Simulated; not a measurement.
# Zr2ClBrSi4, r2SCAN: a self-consistent calculation at fixed positions

Program: an electronic-structure code (development build), plane waves with its own PAW datasets. The cell is a crystal's, with a point defect. It was generated, and needn't be a real material.

## Input

Lengths are in Å, energies in eV and positions fractional. Keys for the starting density, mixing and convergence are left out.

```yaml
crystal:
  lattice:
    - [4.180783, 0.007125, -0.002887]
    - [2.076502, -8.226785, 0.02279]
    - [0.002854, 0.012287, -4.190884]
  atoms:
    - { symbol: Zr, position: [0.110024, 0.785516, 0.727837] }
    - { symbol: Zr, position: [0.926558, 0.221796, 0.258757] }
    - { symbol: Cl, position: [0.29655, 0.351281, 0.745309] }
    - { symbol: Br, position: [0.669726, 0.629246, 0.236091] }
    - { symbol: Si, position: [0.753556, 0.513782, 0.722023] }
    - { symbol: Si, position: [0.24417, 0.490872, 0.254272] }
    - { symbol: Si, position: [0.480123, 0.078155, 0.747681] }
    - { symbol: Si, position: [0.560204, 0.909266, 0.258351] }
kpoints:
  mp_grid: { grid: [5, 3, 4], shift: [0.0, 0.0, 0.5] }
magnetization:
  spin_polarized: false
scf:
  occupations: { method: fermi_dirac }
  lower_state_search: "off"
hamiltonian:
  pseudopotentials: { kind: paw }
  xc: r2scan
total_charge: 2
basis:
  ecutwfc: 500
```

## Result

- Free energy: -14836.9166 eV per cell, -1854.6146 eV per atom (its zero depends on the PAW datasets)
- Energy extrapolated to zero smearing: -14836.8250 eV per cell
- Valence electrons: 52
- k-points at the start of the run: 30
- Spin: not polarised

Electrons near each atom are the smooth valence density's integral over a sphere (radii in Å: Zr 1.40, Cl 1.28, Br 1.40, Si 1.40). The spheres may overlap, only waves up to 11 Å⁻¹ are summed, and the values aren't ionic charges.

| Atom | Electrons |
|---|---|
| Zr 1 | 9.61 |
| Zr 2 | 9.59 |
| Cl 3 | 6.45 |
| Br 4 | 6.61 |
| Si 5 | 3.57 |
| Si 6 | 3.50 |
| Si 7 | 3.20 |
| Si 8 | 3.26 |

Long-wave Fourier components of the smooth valence density, as its integral over the cell times exp(-iG·r), in electrons:

| h k l | d, Å | Re | Im |
|---|---|---|---|
| 0 1 0 | 8.230 | -4.63 | -0.39 |
| 0 0 1 | 4.191 | -1.94 | 0.46 |
| 0 2 0 | 4.115 | -9.99 | 1.05 |
| 1 0 0 | 4.055 | 5.93 | -1.86 |
| 1 1 0 | 4.049 | 2.51 | -1.34 |
| 0 1 -1 | 3.743 | 6.24 | -0.73 |
| 0 1 1 | 3.726 | -6.57 | 0.09 |
| 1 -1 0 | 3.331 | 0.27 | 1.24 |
| 1 2 0 | 3.320 | -1.79 | 2.67 |
| 0 2 -1 | 2.945 | 8.82 | -0.12 |
| 0 2 1 | 2.928 | -7.20 | -1.04 |
| 1 0 1 | 2.918 | 9.03 | -0.04 |
| 1 1 -1 | 2.912 | 10.8 | -0.32 |
| 1 1 1 | 2.912 | -12.3 | -0.41 |

This state isn't known to be the ground state.
